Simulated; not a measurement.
# Se6Ho, a composed functional: a self-consistent calculation at fixed positions

Program: an electronic-structure code (development build), plane waves with its own PAW datasets. The system is an isolated atom, molecule or cluster in a periodic box.

## Input

Lengths are in Å, energies in eV and positions fractional. Keys for the starting density, mixing and convergence are left out.

```yaml
crystal:
  lattice:
    - [11.944388, 0.0, 0.0]
    - [0.0, 11.898619, 0.0]
    - [0.0, 0.0, 12.972653]
  atoms:
    - { symbol: Se, position: [0.669820793, 0.345455751, 0.525012323] }
    - { symbol: Se, position: [0.365539586, 0.331449276, 0.441903369] }
    - { symbol: Se, position: [0.438777599, 0.463635908, 0.695992136] }
    - { symbol: Se, position: [0.561880903, 0.531394594, 0.304007864] }
    - { symbol: Se, position: [0.621444611, 0.668550724, 0.557693157] }
    - { symbol: Se, position: [0.330179207, 0.651328128, 0.483775713] }
    - { symbol: Ho, position: [0.497900692, 0.491619891, 0.508466781] }
kpoints:
  mp_grid: { grid: [1, 1, 1], shift: [0.0, 0.0, 0.0] }
magnetization:
  spin_polarized: false
scf:
  occupations: { method: fermi_dirac }
  lower_state_search: "off"
hamiltonian:
  pseudopotentials: { kind: paw }
  xc:
    exchange: { pbe: { weight: 1.0, kappa: 0.801, mu: 0.1752 } }
    correlation: { pbe: { weight: 1.0, beta: 0.0623 } }
basis:
  ecutwfc: 420
```

## Result

- Free energy: -43940.3793 eV per cell, -6277.1970 eV per atom (its zero depends on the PAW datasets)
- Energy extrapolated to zero smearing: -43939.9184 eV per cell
- Valence electrons: 117
- k-points at the start of the run: 1
- Spin: not polarised

Electrons near each atom are the smooth valence density's integral over a sphere (radii in Å: Se 1.40, Ho 1.40). The spheres may overlap, only waves up to 11 Å⁻¹ are summed, and the values aren't ionic charges.

| Atom | Electrons |
|---|---|
| Se 1 | 14.62 |
| Se 2 | 14.65 |
| Se 3 | 14.69 |
| Se 4 | 14.58 |
| Se 5 | 14.63 |
| Se 6 | 14.59 |
| Ho 7 | 19.20 |

Long-wave Fourier components of the smooth valence density, as its integral over the cell times exp(-iG·r), in electrons:

| h k l | d, Å | Re | Im |
|---|---|---|---|
| 0 0 1 | 12.973 | -90.8 | 1.90 |
| 1 0 0 | 11.944 | -85.6 | -1.09 |
| 0 1 0 | 11.899 | -83.5 | -1.73 |
| 1 0 1 | 8.787 | 62.7 | -0.63 |
| 1 0 -1 | 8.787 | 63.5 | 2.88 |
| 0 1 1 | 8.769 | 60.4 | -0.10 |
| 0 1 -1 | 8.769 | 60.6 | 2.65 |
| 1 1 0 | 8.430 | 65.7 | 1.58 |
| 1 -1 0 | 8.430 | 65.0 | 0.02 |
| 1 1 1 | 7.069 | -53.4 | 0.70 |
| 1 1 -1 | 7.069 | -42.9 | -3.36 |
| 1 -1 1 | 7.069 | -46.3 | 0.18 |
| 1 -1 -1 | 7.069 | -38.4 | -0.95 |
| 0 0 2 | 6.486 | 45.6 | -3.48 |

This state isn't known to be the ground state.
